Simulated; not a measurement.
# S2Ti, PBE0: a self-consistent calculation at fixed positions

Program: an electronic-structure code (development build), plane waves with its own PAW datasets. The cell is a known structure type with other elements put in, at an estimated volume. It was generated, and needn't be a real material.

## Input

Lengths are in Å, energies in eV and positions fractional. Keys for the starting density, mixing and convergence are left out.

```yaml
crystal:
  lattice:
    - [0.0, 2.881327, 2.881327]
    - [2.881327, 0.0, 2.881327]
    - [2.881327, 2.881327, 0.0]
  atoms:
    - { symbol: S, position: [0.25, 0.25, 0.25] }
    - { symbol: S, position: [0.75, 0.75, 0.75] }
    - { symbol: Ti, position: [0.0, 0.0, 0.0] }
kpoints:
  mp_grid: { grid: [3, 3, 3], shift: [0, 0, 0] }
magnetization:
  spin_polarized: false
scf:
  occupations: { method: fermi_dirac, width: 0.0221 }
hamiltonian:
  pseudopotentials: { kind: paw }
  xc: pbe0
basis:
  ecutwfc: 420
```

## Result

The hybrid ran on the mesh above. Its free energy and density were then corrected to a 5×5×5 mesh, by adding the change that a PBE run showed between the two meshes.

- Free energy: -4307.3248 eV per cell, -1435.7749 eV per atom (its zero depends on the PAW datasets)
- Valence electrons: 24
- k-points at the start of the run: 4
- Spin: not polarised

Electrons near each atom are the smooth valence density's integral over a sphere (radii in Å: S 1.32, Ti 1.40). The spheres may overlap, only waves up to 11 Å⁻¹ are summed, and the values aren't ionic charges.

| Atom | Electrons |
|---|---|
| S 1 | 5.56 |
| S 2 | 5.56 |
| Ti 3 | 11.02 |

Long-wave Fourier components of the smooth valence density, as its integral over the cell times exp(-iG·r), in electrons:

| h k l | d, Å | Re | Im |
|---|---|---|---|
| 0 0 1 | 3.327 | 7.78 | 0.00 |
| 0 1 0 | 3.327 | 7.78 | 0.00 |
| 1 0 0 | 3.327 | 7.78 | 0.00 |
| 1 1 1 | 3.327 | 7.78 | 0.00 |
| 0 1 1 | 2.881 | 1.95 | 0.00 |
| 1 0 1 | 2.881 | 1.95 | 0.00 |
| 1 1 0 | 2.881 | 1.95 | 0.00 |
| 0 1 -1 | 2.037 | 6.69 | 0.00 |
| 1 0 -1 | 2.037 | 6.69 | 0.00 |
| 1 1 2 | 2.037 | 6.69 | 0.00 |
| 1 2 1 | 2.037 | 6.69 | 0.00 |
| 1 -1 0 | 2.037 | 6.69 | 0.00 |
| 2 1 1 | 2.037 | 6.69 | 0.00 |
| 0 1 2 | 1.738 | 3.79 | 0.00 |

This state isn't known to be the ground state.
